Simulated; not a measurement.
# Ag2, r2SCAN: a self-consistent calculation at fixed positions

Program: an electronic-structure code (development build), plane waves with its own PAW datasets. The cell is strained, with displaced atoms. It was generated, and needn't be a real material.

## Input

Lengths are in Å, energies in eV and positions fractional. Keys for the starting density, mixing and convergence are left out.

```yaml
crystal:
  lattice:
    - [-1.962152, 3.91421, 1.938993]
    - [1.944922, -0.021805, 1.965374]
    - [1.970984, 1.985454, -0.047867]
  atoms:
    - { symbol: Ag, position: [0.006803, 0.862613, 0.993691] }
    - { symbol: Ag, position: [0.497741, 0.531615, 0.894254] }
kpoints:
  mp_grid: { grid: [4, 7, 8], shift: [0.5, 0.0, 0.5] }
magnetization:
  spin_polarized: false
scf:
  occupations: { method: fermi_dirac }
  lower_state_search: "off"
hamiltonian:
  pseudopotentials: { kind: paw }
  xc: r2scan
basis:
  ecutwfc: 500
```

## Result

- Free energy: -15207.5803 eV per cell, -7603.7902 eV per atom (its zero depends on the PAW datasets)
- Energy extrapolated to zero smearing: -15207.5750 eV per cell
- Valence electrons: 38
- k-points at the start of the run: 112
- Spin: not polarised

Electrons near each atom are the smooth valence density's integral over a sphere (radii in Å: Ag 1.40). The spheres may overlap, only waves up to 11 Å⁻¹ are summed, and the values aren't ionic charges.

| Atom | Electrons |
|---|---|
| Ag 1 | 18.32 |
| Ag 2 | 18.32 |

Long-wave Fourier components of the smooth valence density, as its integral over the cell times exp(-iG·r), in electrons:

| h k l | d, Å | Re | Im |
|---|---|---|---|
| 1 0 0 | 4.524 | -0.01 | -0.90 |
| 1 0 1 | 2.412 | 2.32 | -6.60 |
| 0 1 0 | 2.394 | -3.43 | 9.93 |
| 0 1 1 | 2.358 | -2.80 | 3.43 |
| 0 0 1 | 2.323 | 17.9 | 6.59 |
| 1 -1 0 | 2.282 | 15.7 | -5.67 |
| 2 0 0 | 2.262 | 19.5 | -0.56 |
| 1 1 1 | 2.249 | 14.9 | 11.8 |
| 1 1 0 | 1.982 | 13.8 | 4.53 |
| 2 0 1 | 1.976 | 14.5 | 4.88 |
| 1 -1 -1 | 1.962 | 12.1 | -10.2 |
| 1 0 -1 | 1.836 | 1.48 | 3.85 |
| 2 -1 0 | 1.804 | -2.81 | -7.44 |
| 2 1 1 | 1.787 | -1.38 | 1.79 |

This state isn't known to be the ground state.
